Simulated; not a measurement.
# AgCrSe2, HSE06: a self-consistent calculation at fixed positions

Program: an electronic-structure code (development build), plane waves with its own PAW datasets. The cell is strained, with displaced atoms. It was generated, and needn't be a real material.

## Input

Lengths are in Å, energies in eV and positions fractional. Keys for the starting density, mixing and convergence are left out.

```yaml
crystal:
  lattice:
    - [1.839518, 3.218886, 0.044652]
    - [-1.859976, 3.230698, -0.003083]
    - [0.098566, -2.103734, 7.28598]
  atoms:
    - { symbol: Ag, position: [0.081811, 0.221357, 0.392217] }
    - { symbol: Cr, position: [0.993819, 0.989072, 0.010155], spin: 3.0 }
    - { symbol: Se, position: [0.324409, 0.212284, 0.796855] }
    - { symbol: Se, position: [0.684001, 0.783159, 0.160869] }
kpoints:
  mp_grid: { grid: [3, 3, 2], shift: [0, 0, 0] }
magnetization:
  spin_polarized: true
scf:
  occupations: { method: fermi_dirac }
hamiltonian:
  pseudopotentials: { kind: paw }
  xc: hse06
basis:
  ecutwfc: 420
```

## Result

The hybrid ran on the mesh above. Its free energy and density were then corrected to a 6×6×3 mesh, by adding the change that a PBE run showed between the two meshes.

- Free energy: -21912.8454 eV per cell, -5478.2113 eV per atom (its zero depends on the PAW datasets)
- Valence electrons: 65
- k-points at the start of the run: 10
- Spin: collinear
- Total spin moment of the cell: about 3.0 μB

Electrons near each atom are the smooth valence density's integral over a sphere (radii in Å: Ag 1.40, Cr 1.40, Se 1.40). The spheres may overlap, only waves up to 11 Å⁻¹ are summed, and the values aren't ionic charges. The spin moments are the program's own, from other spheres that don't overlap.

| Atom | Electrons | Spin moment, μB |
|---|---|---|
| Ag 1 | 17.94 | 0.01 |
| Cr 2 | 13.43 | 2.84 |
| Se 3 | 15.01 | -0.19 |
| Se 4 | 15.40 | -0.06 |

Long-wave Fourier components of the smooth valence density, as its integral over the cell times exp(-iG·r), in electrons:

| h k l | d, Å | Re | Im |
|---|---|---|---|
| 0 0 1 | 7.298 | 11.4 | -10.1 |
| 0 0 2 | 3.649 | -2.13 | 8.42 |
| 1 1 -1 | 3.184 | 16.1 | 9.29 |
| 1 0 0 | 3.179 | 11.5 | -5.82 |
| 0 1 0 | 3.176 | 17.0 | -12.2 |
| 1 1 0 | 3.104 | -16.5 | -10.9 |
| 0 1 -1 | 3.100 | -1.95 | 14.8 |
| 1 0 -1 | 3.047 | -17.1 | 16.4 |
| 1 0 1 | 2.797 | 10.4 | -0.78 |
| 1 1 -2 | 2.763 | 12.6 | -1.02 |
| 0 1 1 | 2.755 | 19.7 | 10.7 |
| 1 1 1 | 2.613 | -7.19 | 9.68 |
| 0 1 -2 | 2.612 | -19.0 | 1.62 |
| 1 0 -2 | 2.549 | -2.57 | -7.00 |

This state isn't known to be the ground state.
